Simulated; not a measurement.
# O8Tl2La2Ti2, PBE: a self-consistent calculation at fixed positions

Program: an electronic-structure code (development build), plane waves with its own PAW datasets. The cell is a known structure type with other elements put in, then strained and with its atoms displaced. It was generated, and needn't be a real material.

## Input

Lengths are in Å, energies in eV and positions fractional. Keys for the starting density, mixing and convergence are left out.

```yaml
crystal:
  lattice:
    - [3.939786, -0.001121, -0.00922]
    - [-0.001121, 3.930857, 0.001884]
    - [-0.032664, 0.006676, 13.94653]
  atoms:
    - { symbol: O, position: [0.010114, 0.988248, 0.242346] }
    - { symbol: O, position: [0.499085, 0.502171, 0.239261] }
    - { symbol: O, position: [0.511533, 0.477869, 0.764026] }
    - { symbol: O, position: [0.002964, 0.985283, 0.75413] }
    - { symbol: Tl, position: [0.983363, 0.517124, 0.57602] }
    - { symbol: Tl, position: [0.472841, 0.013452, 0.422505] }
    - { symbol: La, position: [0.005727, 0.500861, 0.889671] }
    - { symbol: La, position: [0.521386, 0.987182, 0.109508] }
    - { symbol: Ti, position: [0.003939, 0.495075, 0.277394] }
    - { symbol: Ti, position: [0.499118, 0.002058, 0.721418] }
    - { symbol: O, position: [0.998131, 0.511271, 0.076429] }
    - { symbol: O, position: [0.504018, 0.012436, 0.923303] }
    - { symbol: O, position: [0.995933, 0.514234, 0.40322] }
    - { symbol: O, position: [0.534968, 0.989951, 0.598724] }
kpoints:
  mp_grid: { grid: [5, 5, 2], shift: [0.5, 0.5, 0.5] }
magnetization:
  spin_polarized: false
scf:
  occupations: { method: fermi_dirac }
  lower_state_search: "off"
hamiltonian:
  pseudopotentials: { kind: paw }
  xc: pbe
basis:
  ecutwfc: 420
```

## Result

- Free energy: -44943.7041 eV per cell, -3210.2646 eV per atom (its zero depends on the PAW datasets)
- Energy extrapolated to zero smearing: -44943.7041 eV per cell
- Valence electrons: 120
- k-points at the start of the run: 25
- Spin: not polarised

Electrons near each atom are the smooth valence density's integral over a sphere (radii in Å: O 0.95, Tl 1.40, La 1.40, Ti 1.40). The spheres may overlap, only waves up to 11 Å⁻¹ are summed, and the values aren't ionic charges.

| Atom | Electrons |
|---|---|
| O 1 | 5.67 |
| O 2 | 5.66 |
| O 3 | 5.67 |
| O 4 | 5.67 |
| Tl 5 | 11.24 |
| Tl 6 | 11.23 |
| La 7 | 8.05 |
| La 8 | 8.06 |
| Ti 9 | 11.77 |
| Ti 10 | 11.92 |
| O 11 | 5.54 |
| O 12 | 5.54 |
| O 13 | 5.68 |
| O 14 | 5.71 |

Long-wave Fourier components of the smooth valence density, as its integral over the cell times exp(-iG·r), in electrons:

| h k l | d, Å | Re | Im |
|---|---|---|---|
| 0 0 1 | 13.946 | -8.07 | -0.01 |
| 0 0 2 | 6.973 | -16.2 | -0.07 |
| 0 0 3 | 4.649 | 1.05 | 0.00 |
| 1 0 0 | 3.940 | 0.25 | 1.09 |
| 0 1 0 | 3.931 | 0.03 | 1.26 |
| 1 0 -1 | 3.796 | 1.27 | 12.2 |
| 1 0 1 | 3.787 | -2.43 | -11.9 |
| 0 1 1 | 3.784 | 0.06 | 11.7 |
| 0 1 -1 | 3.783 | -0.93 | -12.5 |
| 0 0 4 | 3.487 | 5.21 | 0.21 |
| 1 0 -2 | 3.437 | -3.23 | -2.14 |
| 0 1 2 | 3.426 | 2.01 | -3.09 |
| 1 0 2 | 3.423 | 3.51 | 3.32 |
| 0 1 -2 | 3.423 | -2.53 | 4.15 |

This state isn't known to be the ground state.
